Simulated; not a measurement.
# Sb2K6, a composed functional: a self-consistent calculation at fixed positions

Program: an electronic-structure code (development build), plane waves with its own PAW datasets. The cell is a known structure type with other elements put in, at an estimated volume. It was generated, and needn't be a real material.

## Input

Lengths are in Å, energies in eV and positions fractional. Keys for the starting density, mixing and convergence are left out.

```yaml
crystal:
  lattice:
    - [6.236016, 0.0, 0.0]
    - [0.0, 6.236016, 0.0]
    - [0.0, 0.0, 6.236016]
  atoms:
    - { symbol: Sb, position: [0.0, 0.0, 0.0] }
    - { symbol: Sb, position: [0.5, 0.5, 0.5] }
    - { symbol: K, position: [0.25, 0.0, 0.5] }
    - { symbol: K, position: [0.5, 0.75, 0.0] }
    - { symbol: K, position: [0.75, 0.0, 0.5] }
    - { symbol: K, position: [0.5, 0.25, 0.0] }
    - { symbol: K, position: [0.0, 0.5, 0.75] }
    - { symbol: K, position: [0.0, 0.5, 0.25] }
kpoints:
  mp_grid: { grid: [2, 2, 2], shift: [0, 0, 0] }
magnetization:
  spin_polarized: false
scf:
  occupations: { method: fermi_dirac }
hamiltonian:
  pseudopotentials: { kind: paw }
  xc:
    exchange: pbe
    correlation: pbe
    exx: { coeff: 0.46, omega: 0.133 }
basis:
  ecutwfc: 420
```

## Result

The hybrid ran on the mesh above. Its free energy and density were then corrected to a 3×3×3 mesh, by adding the change that a PBE run showed between the two meshes.

- Free energy: -22224.2657 eV per cell, -2778.0332 eV per atom (its zero depends on the PAW datasets)
- Valence electrons: 84
- k-points at the start of the run: 4
- Spin: not polarised

Electrons near each atom are the smooth valence density's integral over a sphere (radii in Å: Sb 1.40, K 1.40). The spheres may overlap, only waves up to 11 Å⁻¹ are summed, and the values aren't ionic charges.

| Atom | Electrons |
|---|---|
| Sb 1 | 13.22 |
| Sb 2 | 13.22 |
| K 3 | 7.89 |
| K 4 | 7.89 |
| K 5 | 7.89 |
| K 6 | 7.89 |
| K 7 | 7.89 |
| K 8 | 7.89 |

Long-wave Fourier components of the smooth valence density, as its integral over the cell times exp(-iG·r), in electrons:

| h k l | d, Å | Re | Im |
|---|---|---|---|
| 0 1 1 | 4.410 | 10.5 | 0.00 |
| 0 1 -1 | 4.410 | 10.5 | 0.00 |
| 1 0 1 | 4.410 | 10.5 | 0.00 |
| 1 0 -1 | 4.410 | 10.5 | 0.00 |
| 1 1 0 | 4.410 | 10.5 | 0.00 |
| 1 -1 0 | 4.410 | 10.5 | 0.00 |
| 0 0 2 | 3.118 | 28.5 | 0.00 |
| 0 2 0 | 3.118 | 28.5 | 0.00 |
| 2 0 0 | 3.118 | 28.5 | 0.00 |
| 0 1 2 | 2.789 | 19.0 | 0.00 |
| 0 1 -2 | 2.789 | 19.0 | 0.00 |
| 0 2 1 | 2.789 | -19.0 | 0.00 |
| 0 2 -1 | 2.789 | -19.0 | 0.00 |
| 1 0 2 | 2.789 | -19.0 | 0.00 |

This state isn't known to be the ground state.
